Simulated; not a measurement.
# Pd4InDy2, PBEsol: a self-consistent calculation at fixed positions

Program: an electronic-structure code (development build), plane waves with its own PAW datasets. The cell is a crystal's, with a point defect. It was generated, and needn't be a real material.

## Input

Lengths are in Å, energies in eV and positions fractional. Keys for the starting density, mixing and convergence are left out.

```yaml
crystal:
  lattice:
    - [-3.478127, 0.015092, 3.333822]
    - [3.407057, -0.169617, 3.262751]
    - [-0.18471, 6.628273, -0.154525]
  atoms:
    - { symbol: Pd, position: [0.027209, 0.498138, 0.227884] }
    - { symbol: Pd, position: [0.480618, 0.988866, 0.780938] }
    - { symbol: Pd, position: [0.005943, 0.546115, 0.751609] }
    - { symbol: Pd, position: [0.522875, 0.986321, 0.246941] }
    - { symbol: In, position: [0.999707, 0.034362, 0.987664] }
    - { symbol: Dy, position: [0.960534, 0.997126, 0.502643] }
    - { symbol: Dy, position: [0.486595, 0.515975, 0.043631] }
kpoints:
  mp_grid: { grid: [4, 4, 3], shift: [0.5, 0.0, 0.0] }
magnetization:
  spin_polarized: false
scf:
  occupations: { method: fermi_dirac, width: 0.0502 }
  lower_state_search: "off"
hamiltonian:
  pseudopotentials: { kind: paw }
  xc: pbesol
basis:
  ecutwfc: 420
```

## Result

- Free energy: -54139.7049 eV per cell, -7734.2436 eV per atom (its zero depends on the PAW datasets)
- Energy extrapolated to zero smearing: -54139.3683 eV per cell
- Valence electrons: 125
- k-points at the start of the run: 24
- Spin: not polarised

Electrons near each atom are the smooth valence density's integral over a sphere (radii in Å: Pd 1.40, In 1.40, Dy 1.40). The spheres may overlap, only waves up to 11 Å⁻¹ are summed, and the values aren't ionic charges.

| Atom | Electrons |
|---|---|
| Pd 1 | 17.36 |
| Pd 2 | 17.24 |
| Pd 3 | 17.21 |
| Pd 4 | 17.33 |
| In 5 | 11.66 |
| Dy 6 | 17.96 |
| Dy 7 | 18.17 |

Long-wave Fourier components of the smooth valence density, as its integral over the cell times exp(-iG·r), in electrons:

| h k l | d, Å | Re | Im |
|---|---|---|---|
| 0 0 1 | 6.615 | 16.6 | -3.76 |
| 1 0 0 | 4.813 | 9.75 | -0.19 |
| 0 1 0 | 4.704 | 10.4 | 6.18 |
| 0 1 -1 | 3.971 | -15.9 | -5.75 |
| 1 0 1 | 3.900 | -18.8 | 0.04 |
| 1 0 -1 | 3.885 | -21.6 | -10.9 |
| 0 1 1 | 3.710 | -21.9 | 4.43 |
| 1 -1 0 | 3.438 | -15.1 | 8.94 |
| 0 0 2 | 3.308 | -15.5 | -5.19 |
| 1 1 0 | 3.295 | -14.4 | 5.96 |
| 1 -1 1 | 3.122 | 11.9 | -1.43 |
| 1 1 -1 | 3.007 | 2.13 | -3.41 |
| 1 -1 -1 | 2.984 | -6.08 | 3.74 |
| 1 1 1 | 2.895 | 3.82 | -6.94 |

This state isn't known to be the ground state.
